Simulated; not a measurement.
# OS2, r2SCAN: a self-consistent calculation at fixed positions

Program: an electronic-structure code (development build), plane waves with its own PAW datasets. The system is an isolated atom, molecule or cluster in a periodic box.

## Input

Lengths are in Å, energies in eV and positions fractional. Keys for the starting density, mixing and convergence are left out.

```yaml
crystal:
  lattice:
    - [12.760757, 0.0, 0.0]
    - [0.0, 13.018013, 0.0]
    - [0.0, 0.0, 13.80326]
  atoms:
    - { symbol: O, position: [0.484005881, 0.458303424, 0.530043857] }
    - { symbol: S, position: [0.467542761, 0.471310044, 0.432231205] }
    - { symbol: S, position: [0.532457239, 0.541696576, 0.567768795] }
kpoints:
  mp_grid: { grid: [1, 1, 1], shift: [0.0, 0.0, 0.0] }
magnetization:
  spin_polarized: false
scf:
  occupations: { method: methfessel_paxton, width: 0.0215 }
  lower_state_search: "off"
hamiltonian:
  pseudopotentials: { kind: paw }
  xc: r2scan
basis:
  ecutwfc: 500
```

## Result

- Free energy: -2370.3750 eV per cell, -790.1250 eV per atom (its zero depends on the PAW datasets)
- Energy extrapolated to zero smearing: -2370.3724 eV per cell
- Valence electrons: 18
- k-points at the start of the run: 1
- Spin: not polarised

Electrons near each atom are the smooth valence density's integral over a sphere (radii in Å: O 0.95, S 1.32). The spheres may overlap, only waves up to 11 Å⁻¹ are summed, and the values aren't ionic charges.

| Atom | Electrons |
|---|---|
| O 1 | 6.55 |
| S 2 | 6.88 |
| S 3 | 7.01 |

Long-wave Fourier components of the smooth valence density, as its integral over the cell times exp(-iG·r), in electrons:

| h k l | d, Å | Re | Im |
|---|---|---|---|
| 0 0 1 | 13.803 | -16.2 | 1.07 |
| 0 1 0 | 13.018 | -16.8 | -1.04 |
| 1 0 0 | 12.761 | -17.0 | -0.58 |
| 0 1 1 | 9.471 | 14.5 | 0.04 |
| 0 1 -1 | 9.471 | 15.9 | 2.04 |
| 1 0 1 | 9.370 | 14.6 | -0.48 |
| 1 0 -1 | 9.370 | 16.2 | 1.62 |
| 1 1 0 | 9.113 | 15.3 | 1.58 |
| 1 -1 0 | 9.113 | 16.6 | -0.47 |
| 1 1 1 | 7.605 | -12.4 | -0.63 |
| 1 1 -1 | 7.605 | -15.2 | -2.52 |
| 1 -1 1 | 7.605 | -14.9 | 1.50 |
| 1 -1 -1 | 7.605 | -15.1 | -0.54 |
| 0 0 2 | 6.902 | 11.8 | -1.93 |

This state isn't known to be the ground state.
